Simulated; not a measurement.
# Lu4Mg4Pt3O3, a composed functional: a self-consistent calculation at fixed positions

Program: an electronic-structure code (development build), plane waves with its own PAW datasets. The cell is a stack of two films. It was generated, and needn't be a real material.

## Input

Lengths are in Å, energies in eV and positions fractional. Keys for the starting density, mixing and convergence are left out.

```yaml
crystal:
  lattice:
    - [3.609025, 0.017341, 0.001669]
    - [0.017341, 3.603884, -0.017665]
    - [0.010666, -0.112866, 23.1314]
  atoms:
    - { symbol: Lu, position: [0.462814, 0.029169, 0.119393] }
    - { symbol: Lu, position: [0.422594, 0.967884, 0.284641] }
    - { symbol: Lu, position: [0.509478, 0.978717, 0.451413] }
    - { symbol: Lu, position: [0.451195, 0.973033, 0.605926] }
    - { symbol: Mg, position: [0.949943, 0.558036, 0.044272] }
    - { symbol: Mg, position: [0.888416, 0.548317, 0.198556] }
    - { symbol: Mg, position: [0.885542, 0.597596, 0.357407] }
    - { symbol: Mg, position: [0.014905, 0.518081, 0.531058] }
    - { symbol: Pt, position: [0.04472, 0.342645, 0.705006] }
    - { symbol: Pt, position: [0.583638, 0.799988, 0.81171] }
    - { symbol: Pt, position: [0.121422, 0.357771, 0.934941] }
    - { symbol: O, position: [0.611566, 0.841581, 0.721305] }
    - { symbol: O, position: [0.133339, 0.369808, 0.810253] }
    - { symbol: O, position: [0.583043, 0.772736, 0.909769] }
kpoints:
  mp_grid: { grid: [5, 5, 1], shift: [0.5, 0.0, 0.0] }
magnetization:
  spin_polarized: false
scf:
  occupations: { method: fermi_dirac }
  lower_state_search: "off"
hamiltonian:
  pseudopotentials: { kind: paw }
  xc: { exchange: { rpbe: 0.27, rpw86: 0.73 }, correlation: lda }
basis:
  ecutwfc: 420
```

## Result

- Free energy: -107012.9540 eV per cell, -7643.7824 eV per atom (its zero depends on the PAW datasets)
- Energy extrapolated to zero smearing: -107012.7436 eV per cell
- Valence electrons: 212
- k-points at the start of the run: 13
- Spin: not polarised

Electrons near each atom are the smooth valence density's integral over a sphere (radii in Å: Lu 1.40, Mg 1.40, Pt 1.40, O 0.95). The spheres may overlap, only waves up to 11 Å⁻¹ are summed, and the values aren't ionic charges.

| Atom | Electrons |
|---|---|
| Lu 1 | 22.92 |
| Lu 2 | 22.91 |
| Lu 3 | 22.86 |
| Lu 4 | 22.78 |
| Mg 5 | 8.99 |
| Mg 6 | 9.04 |
| Mg 7 | 9.10 |
| Mg 8 | 9.12 |
| Pt 9 | 16.56 |
| Pt 10 | 16.52 |
| Pt 11 | 16.49 |
| O 12 | 5.48 |
| O 13 | 5.40 |
| O 14 | 5.39 |

Long-wave Fourier components of the smooth valence density, as its integral over the cell times exp(-iG·r), in electrons:

| h k l | d, Å | Re | Im |
|---|---|---|---|
| 0 0 1 | 23.131 | -9.28 | 4.17 |
| 0 0 2 | 11.565 | -9.81 | -5.88 |
| 0 0 3 | 7.710 | -6.05 | -0.96 |
| 0 0 4 | 5.783 | -8.19 | -2.34 |
| 0 0 5 | 4.626 | -20.5 | -1.89 |
| 0 0 6 | 3.855 | -20.2 | 45.4 |
| 1 0 0 | 3.609 | -39.3 | -10.1 |
| 0 1 0 | 3.604 | 34.8 | 13.3 |
| 1 0 1 | 3.566 | 20.9 | 14.0 |
| 0 1 -1 | 3.566 | -31.6 | 10.6 |
| 1 0 -1 | 3.565 | 17.3 | -15.9 |
| 0 1 1 | 3.555 | -19.2 | -26.6 |
| 0 1 -2 | 3.450 | 7.89 | 8.75 |
| 1 0 2 | 3.446 | -1.76 | 2.35 |

This state isn't known to be the ground state.
